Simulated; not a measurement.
# Mn2C2O6, PBE: a self-consistent calculation at fixed positions

Program: an electronic-structure code (development build), plane waves with its own PAW datasets. The cell is strained, with displaced atoms. It was generated, and needn't be a real material.

## Input

Lengths are in Å, energies in eV and positions fractional. Keys for the starting density, mixing and convergence are left out.

```yaml
crystal:
  lattice:
    - [4.902864, -0.01798, 0.005003]
    - [-2.467003, 4.207031, -0.02226]
    - [-2.451157, 1.383416, 5.324307]
  atoms:
    - { symbol: Mn, position: [0.988467, 0.961152, 0.009435] }
    - { symbol: Mn, position: [0.489825, 0.503982, 0.480257] }
    - { symbol: C, position: [0.255165, 0.760873, 0.740412] }
    - { symbol: C, position: [0.741388, 0.262854, 0.238879] }
    - { symbol: O, position: [0.523679, 0.773705, 0.746875] }
    - { symbol: O, position: [0.277775, 0.075916, 0.758154] }
    - { symbol: O, position: [0.990785, 0.469851, 0.773519] }
    - { symbol: O, position: [0.47847, 0.237336, 0.254277] }
    - { symbol: O, position: [0.750432, 0.98115, 0.257936] }
    - { symbol: O, position: [0.997324, 0.52105, 0.255349] }
kpoints:
  mp_grid: { grid: [5, 5, 4], shift: [0.0, 0.0, 0.5] }
magnetization:
  spin_polarized: false
scf:
  occupations: { method: fermi_dirac }
  lower_state_search: "off"
hamiltonian:
  pseudopotentials: { kind: paw }
  xc: pbe
basis:
  ecutwfc: 420
```

## Result

- Free energy: -11696.6154 eV per cell, -1169.6615 eV per atom (its zero depends on the PAW datasets)
- Energy extrapolated to zero smearing: -11696.3851 eV per cell
- Valence electrons: 74
- k-points at the start of the run: 50
- Spin: not polarised

Electrons near each atom are the smooth valence density's integral over a sphere (radii in Å: Mn 1.40, C 1.06, O 0.95). The spheres may overlap, only waves up to 11 Å⁻¹ are summed, and the values aren't ionic charges.

| Atom | Electrons |
|---|---|
| Mn 1 | 14.12 |
| Mn 2 | 14.02 |
| C 3 | 5.08 |
| C 4 | 5.92 |
| O 5 | 5.93 |
| O 6 | 5.63 |
| O 7 | 5.78 |
| O 8 | 5.95 |
| O 9 | 5.83 |
| O 10 | 5.99 |

Long-wave Fourier components of the smooth valence density, as its integral over the cell times exp(-iG·r), in electrons:

| h k l | d, Å | Re | Im |
|---|---|---|---|
| 0 0 1 | 5.333 | 0.48 | -2.42 |
| 1 -1 -1 | 4.099 | 1.27 | -1.92 |
| 1 0 0 | 4.078 | -1.01 | 0.62 |
| 0 1 0 | 4.070 | 0.35 | 1.08 |
| 1 -1 0 | 3.761 | 10.5 | -1.26 |
| 1 0 -1 | 3.737 | 10.5 | 1.53 |
| 0 1 1 | 3.703 | 11.9 | 2.95 |
| 0 1 -1 | 2.909 | 27.7 | 0.87 |
| 1 -1 -2 | 2.903 | 30.0 | -1.06 |
| 1 0 1 | 2.899 | 31.7 | 1.12 |
| 0 0 2 | 2.667 | -8.77 | 3.11 |
| 1 -1 1 | 2.564 | -1.99 | -3.91 |
| 1 0 -2 | 2.554 | 0.91 | 1.78 |
| 0 1 2 | 2.533 | 0.18 | 0.00 |

This state isn't known to be the ground state.
